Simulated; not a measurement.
# Ge4CaBe4, a composed functional: a self-consistent calculation at fixed positions

Program: an electronic-structure code (development build), plane waves with its own PAW datasets. The cell is a crystal's, with a point defect. It was generated, and needn't be a real material.

## Input

Lengths are in Å, energies in eV and positions fractional. Keys for the starting density, mixing and convergence are left out.

```yaml
crystal:
  lattice:
    - [4.197129, 0.055833, 0.00854]
    - [0.055833, 4.156432, -0.026275]
    - [0.021074, -0.064838, 9.855852]
  atoms:
    - { symbol: Ge, position: [0.270943, 0.22905, 0.342092] }
    - { symbol: Ge, position: [0.692444, 0.710214, 0.625459] }
    - { symbol: Ca, position: [0.193015, 0.253665, 0.749933] }
    - { symbol: Be, position: [0.27272, 0.187906, 0.114287] }
    - { symbol: Be, position: [0.73405, 0.785815, 0.909112] }
    - { symbol: Ge, position: [0.740347, 0.252809, 0.011294] }
    - { symbol: Ge, position: [0.244968, 0.743154, 0.000146] }
    - { symbol: Be, position: [0.693138, 0.214045, 0.507767] }
    - { symbol: Be, position: [0.252029, 0.708657, 0.522508] }
kpoints:
  mp_grid: { grid: [4, 4, 2], shift: [0.0, 0.5, 0.5] }
magnetization:
  spin_polarized: false
scf:
  occupations: { method: gaussian, width: 0.1127 }
  lower_state_search: "off"
hamiltonian:
  pseudopotentials: { kind: paw }
  xc: { exchange: r2scan, correlation: pbe }
basis:
  ecutwfc: 500
```

## Result

- Free energy: -19401.8714 eV per cell, -2155.7635 eV per atom (its zero depends on the PAW datasets)
- Energy extrapolated to zero smearing: -19401.8668 eV per cell
- Valence electrons: 74
- k-points at the start of the run: 16
- Spin: not polarised

Electrons near each atom are the smooth valence density's integral over a sphere (radii in Å: Ge 1.40, Ca 1.40, Be 1.31). The spheres may overlap, only waves up to 11 Å⁻¹ are summed, and the values aren't ionic charges.

| Atom | Electrons |
|---|---|
| Ge 1 | 12.70 |
| Ge 2 | 13.15 |
| Ca 3 | 8.39 |
| Be 4 | 2.10 |
| Be 5 | 2.04 |
| Ge 6 | 13.06 |
| Ge 7 | 13.08 |
| Be 8 | 1.65 |
| Be 9 | 1.70 |

Long-wave Fourier components of the smooth valence density, as its integral over the cell times exp(-iG·r), in electrons:

| h k l | d, Å | Re | Im |
|---|---|---|---|
| 0 0 1 | 9.855 | 9.32 | 6.66 |
| 0 0 2 | 4.928 | 14.3 | -3.33 |
| 1 0 0 | 4.196 | -4.04 | -7.07 |
| 0 1 0 | 4.155 | -1.56 | -7.06 |
| 1 0 1 | 3.867 | -7.00 | -0.44 |
| 1 0 -1 | 3.854 | 13.8 | -2.12 |
| 0 1 -1 | 3.847 | 13.0 | 2.01 |
| 0 1 1 | 3.811 | -10.9 | -4.87 |
| 0 0 3 | 3.285 | 35.6 | -2.10 |
| 1 0 2 | 3.202 | 16.3 | 12.0 |
| 0 1 -2 | 3.197 | -17.2 | 6.34 |
| 1 0 -2 | 3.188 | -20.5 | 6.85 |
| 0 1 2 | 3.156 | 15.4 | 13.5 |
| 1 1 0 | 2.993 | -3.66 | -5.92 |

This state isn't known to be the ground state.
